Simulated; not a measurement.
# OsHf, a composed functional: a self-consistent calculation at fixed positions

Program: an electronic-structure code (development build), plane waves with its own PAW datasets. The cell matches entry 1523505 of the Crystallography Open Database, at 1.022 times its volume per atom.

## Input

Lengths are in Å, energies in eV and positions fractional. Keys for the starting density, mixing and convergence are left out.

```yaml
crystal:
  lattice:
    - [3.262036, 0.0, 0.0]
    - [0.0, 3.262036, 0.0]
    - [0.0, 0.0, 3.262036]
  atoms:
    - { symbol: Os, position: [0.5, 0.5, 0.5], spin: 2.0 }
    - { symbol: Hf, position: [0.0, 0.0, 0.0] }
kpoints:
  mp_grid: { grid: [3, 3, 3], shift: [0, 0, 0] }
magnetization:
  spin_polarized: true
scf:
  occupations: { method: gaussian, width: 0.2022 }
hamiltonian:
  pseudopotentials: { kind: paw }
  xc:
    exchange: pbe
    correlation: pbe
    exx: { coeff: 0.272, omega: 0.299 }
basis:
  ecutwfc: 420
```

## Result

The hybrid ran on the mesh above. Its free energy and density were then corrected to a 6×6×6 mesh, by adding the change that a PBE run showed between the two meshes.

- Free energy: -27109.3190 eV per cell, -13554.6595 eV per atom (its zero depends on the PAW datasets)
- Valence electrons: 42
- k-points at the start of the run: 4
- Spin: collinear, with every site's spin moment under 0.01 μB

Electrons near each atom are the smooth valence density's integral over a sphere (radii in Å: Os 1.40, Hf 1.40). The spheres may overlap, only waves up to 11 Å⁻¹ are summed, and the values aren't ionic charges.

| Atom | Electrons |
|---|---|
| Os 1 | 14.92 |
| Hf 2 | 24.12 |

Long-wave Fourier components of the smooth valence density, as its integral over the cell times exp(-iG·r), in electrons:

| h k l | d, Å | Re | Im |
|---|---|---|---|
| 0 0 1 | 3.262 | 8.44 | 0.00 |
| 0 1 0 | 3.262 | 8.44 | 0.00 |
| 1 0 0 | 3.262 | 8.44 | 0.00 |
| 0 1 1 | 2.307 | 20.5 | 0.00 |
| 0 1 -1 | 2.307 | 20.5 | 0.00 |
| 1 0 1 | 2.307 | 20.5 | 0.00 |
| 1 0 -1 | 2.307 | 20.5 | 0.00 |
| 1 1 0 | 2.307 | 20.5 | 0.00 |
| 1 -1 0 | 2.307 | 20.5 | 0.00 |
| 1 1 1 | 1.883 | 6.83 | 0.00 |
| 1 1 -1 | 1.883 | 6.83 | 0.00 |
| 1 -1 1 | 1.883 | 6.83 | 0.00 |
| 1 -1 -1 | 1.883 | 6.83 | 0.00 |
| 0 0 2 | 1.631 | 12.2 | 0.00 |

This state isn't known to be the ground state.
